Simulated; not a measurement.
# Cs2Gd2Hg2Se6, PBE: a self-consistent calculation at fixed positions

Program: an electronic-structure code (development build), plane waves with its own PAW datasets. The cell matches entry 4313801 of the Crystallography Open Database, at 1.042 times its volume per atom.

## Input

Lengths are in Å, energies in eV and positions fractional. Keys for the starting density, mixing and convergence are left out.

```yaml
crystal:
  lattice:
    - [4.335659, 0.0, 0.0]
    - [2.167829, -8.048693, 0.0]
    - [0.0, 0.0, -11.268272]
  atoms:
    - { symbol: Cs, position: [0.74345, 0.5131, 0.75] }
    - { symbol: Cs, position: [0.25655, 0.4869, 0.25] }
    - { symbol: Gd, position: [0.0, 0.0, 0.0] }
    - { symbol: Gd, position: [0.0, 0.0, 0.5] }
    - { symbol: Hg, position: [0.45395, 0.0921, 0.75] }
    - { symbol: Hg, position: [0.54605, 0.9079, 0.25] }
    - { symbol: Se, position: [0.37718, 0.24564, 0.95603] }
    - { symbol: Se, position: [0.62282, 0.75436, 0.45603] }
    - { symbol: Se, position: [0.62282, 0.75436, 0.04397] }
    - { symbol: Se, position: [0.37718, 0.24564, 0.54397] }
    - { symbol: Se, position: [0.06076, 0.87848, 0.75] }
    - { symbol: Se, position: [0.93924, 0.12152, 0.25] }
kpoints:
  mp_grid: { grid: [4, 3, 2], shift: [0.0, 0.0, 0.0] }
magnetization:
  spin_polarized: false
scf:
  occupations: { method: fermi_dirac }
  lower_state_search: "off"
hamiltonian:
  pseudopotentials: { kind: paw }
  xc: pbe
basis:
  ecutwfc: 420
```

## Result

- Free energy: -90447.7195 eV per cell, -7537.3100 eV per atom (its zero depends on the PAW datasets)
- Energy extrapolated to zero smearing: -90446.8585 eV per cell
- Valence electrons: 190
- k-points at the start of the run: 14
- Spin: not polarised

Electrons near each atom are the smooth valence density's integral over a sphere (radii in Å: Cs 1.40, Gd 1.40, Hg 1.40, Se 1.40). The spheres may overlap, only waves up to 11 Å⁻¹ are summed, and the values aren't ionic charges.

| Atom | Electrons |
|---|---|
| Cs 1 | 6.70 |
| Cs 2 | 6.70 |
| Gd 3 | 15.73 |
| Gd 4 | 15.73 |
| Hg 5 | 18.61 |
| Hg 6 | 18.61 |
| Se 7 | 15.00 |
| Se 8 | 15.00 |
| Se 9 | 15.00 |
| Se 10 | 15.00 |
| Se 11 | 15.01 |
| Se 12 | 15.01 |

Long-wave Fourier components of the smooth valence density, as its integral over the cell times exp(-iG·r), in electrons:

| h k l | d, Å | Re | Im |
|---|---|---|---|
| 0 1 0 | 8.049 | 72.3 | 0.00 |
| 0 1 1 | 6.550 | 14.2 | 0.00 |
| 0 1 -1 | 6.550 | -14.2 | 0.00 |
| 0 0 2 | 5.634 | 2.96 | 0.00 |
| 0 1 2 | 4.616 | -6.82 | 0.00 |
| 0 1 -2 | 4.616 | -6.82 | 0.00 |
| 1 0 0 | 4.186 | -16.9 | 0.00 |
| 1 1 0 | 4.186 | -16.9 | 0.00 |
| 0 2 0 | 4.024 | -2.89 | 0.00 |
| 1 0 1 | 3.924 | 18.5 | 0.00 |
| 1 0 -1 | 3.924 | -18.5 | 0.00 |
| 1 1 1 | 3.924 | -18.5 | 0.00 |
| 1 1 -1 | 3.924 | 18.5 | 0.00 |
| 0 2 1 | 3.790 | 4.04 | 0.00 |

This state isn't known to be the ground state.
